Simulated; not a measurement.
# Ge, r2SCAN: a self-consistent calculation at fixed positions

Program: an electronic-structure code (development build), plane waves with its own PAW datasets. The system is an isolated atom, molecule or cluster in a periodic box.

## Input

Lengths are in Å, energies in eV and positions fractional. Keys for the starting density, mixing and convergence are left out.

```yaml
crystal:
  lattice:
    - [11.855814, 0.0, 0.0]
    - [0.0, 8.746845, 0.0]
    - [0.0, 0.0, 9.782357]
  atoms:
    - { symbol: Ge, position: [0.36921, 0.723364, 0.764166] }
kpoints:
  mp_grid: { grid: [1, 1, 1], shift: [0.0, 0.0, 0.0] }
magnetization:
  spin_polarized: false
scf:
  occupations: { method: fermi_dirac }
  lower_state_search: "off"
hamiltonian:
  pseudopotentials: { kind: paw }
  xc: r2scan
basis:
  ecutwfc: 500
```

## Result

- Free energy: -4298.1783 eV per cell, -4298.1783 eV per atom (its zero depends on the PAW datasets)
- Energy extrapolated to zero smearing: -4297.9874 eV per cell
- Valence electrons: 14
- k-points at the start of the run: 1
- Spin: not polarised

Electrons near each atom are the smooth valence density's integral over a sphere (radii in Å: Ge 1.40). The spheres may overlap, only waves up to 11 Å⁻¹ are summed, and the values aren't ionic charges.

| Atom | Electrons |
|---|---|
| Ge 1 | 12.31 |

Long-wave Fourier components of the smooth valence density, as its integral over the cell times exp(-iG·r), in electrons:

| h k l | d, Å | Re | Im |
|---|---|---|---|
| 1 0 0 | 11.856 | -9.21 | -9.91 |
| 0 0 1 | 9.782 | 1.18 | 13.3 |
| 0 1 0 | 8.747 | -2.20 | 13.0 |
| 1 0 1 | 7.545 | 8.64 | -9.60 |
| 1 0 -1 | 7.545 | -10.2 | 7.92 |
| 1 1 0 | 7.039 | 10.7 | -7.02 |
| 1 -1 0 | 7.039 | -7.78 | 10.1 |
| 0 1 1 | 6.520 | -12.6 | -0.99 |
| 0 1 -1 | 6.520 | 12.2 | 3.20 |
| 2 0 0 | 5.928 | -0.90 | 12.3 |
| 1 1 1 | 5.713 | 7.62 | 9.60 |
| 1 1 -1 | 5.713 | -5.80 | -10.8 |
| 1 -1 1 | 5.713 | -10.4 | -6.57 |
| 1 -1 -1 | 5.713 | 9.02 | 8.30 |

This state isn't known to be the ground state.
